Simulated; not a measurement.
# Ti6C4Al2, a composed functional: a self-consistent calculation at fixed positions

Program: an electronic-structure code (development build), plane waves with its own PAW datasets. The cell is strained, with displaced atoms. It was generated, and needn't be a real material.

## Input

Lengths are in Å, energies in eV and positions fractional. Keys for the starting density, mixing and convergence are left out.

```yaml
crystal:
  lattice:
    - [1.541461, 2.664471, 0.000765]
    - [-1.533069, 2.659625, -0.000378]
    - [0.006974, 0.001362, 18.81277]
  atoms:
    - { symbol: Ti, position: [0.002315, 0.008835, 0.002386] }
    - { symbol: Ti, position: [0.994754, 0.004901, 0.496564] }
    - { symbol: C, position: [0.341087, 0.309076, 0.568777] }
    - { symbol: C, position: [0.653004, 0.686203, 0.070108] }
    - { symbol: C, position: [0.356496, 0.321183, 0.926834] }
    - { symbol: C, position: [0.661088, 0.648466, 0.429805] }
    - { symbol: Ti, position: [0.336463, 0.332513, 0.129852] }
    - { symbol: Ti, position: [0.63942, 0.691462, 0.627853] }
    - { symbol: Ti, position: [0.333375, 0.342037, 0.370989] }
    - { symbol: Ti, position: [0.656624, 0.665605, 0.87442] }
    - { symbol: Al, position: [0.984479, 0.008292, 0.249271] }
    - { symbol: Al, position: [0.984738, 0.015852, 0.749219] }
kpoints:
  mp_grid: { grid: [7, 7, 1], shift: [0.0, 0.5, 0.0] }
magnetization:
  spin_polarized: false
scf:
  occupations: { method: fermi_dirac, width: 0.018 }
  lower_state_search: "off"
hamiltonian:
  pseudopotentials: { kind: paw }
  xc: { exchange: { slater: 0.1, b88: 0.9 }, correlation: pbe }
basis:
  ecutwfc: 420
```

## Result

- Free energy: -17066.6527 eV per cell, -1422.2211 eV per atom (its zero depends on the PAW datasets)
- Energy extrapolated to zero smearing: -17066.6497 eV per cell
- Valence electrons: 94
- k-points at the start of the run: 25
- Spin: not polarised

Electrons near each atom are the smooth valence density's integral over a sphere (radii in Å: Ti 1.40, C 1.06, Al 1.40). The spheres may overlap, only waves up to 11 Å⁻¹ are summed, and the values aren't ionic charges.

| Atom | Electrons |
|---|---|
| Ti 1 | 11.37 |
| Ti 2 | 11.44 |
| C 3 | 3.94 |
| C 4 | 3.97 |
| C 5 | 4.00 |
| C 6 | 4.00 |
| Ti 7 | 11.31 |
| Ti 8 | 11.31 |
| Ti 9 | 11.33 |
| Ti 10 | 11.47 |
| Al 11 | 2.09 |
| Al 12 | 2.05 |

Long-wave Fourier components of the smooth valence density, as its integral over the cell times exp(-iG·r), in electrons:

| h k l | d, Å | Re | Im |
|---|---|---|---|
| 0 0 1 | 18.813 | 0.03 | -0.68 |
| 0 0 2 | 9.406 | 25.3 | 0.24 |
| 0 0 3 | 6.271 | -0.07 | -0.33 |
| 0 0 4 | 4.703 | -18.6 | 0.98 |
| 0 0 5 | 3.763 | -0.58 | -0.74 |
| 0 0 6 | 3.135 | 8.25 | -0.22 |
| 0 0 7 | 2.688 | -0.26 | -3.13 |
| 1 0 0 | 2.666 | -5.57 | -0.51 |
| 1 1 0 | 2.662 | -2.53 | -0.64 |
| 0 1 0 | 2.659 | -2.51 | -0.26 |
| 1 0 1 | 2.640 | -12.6 | -0.89 |
| 1 0 -1 | 2.639 | 12.7 | 1.24 |
| 1 1 1 | 2.636 | 13.4 | -0.67 |
| 1 1 -1 | 2.636 | -13.5 | -0.20 |

This state isn't known to be the ground state.
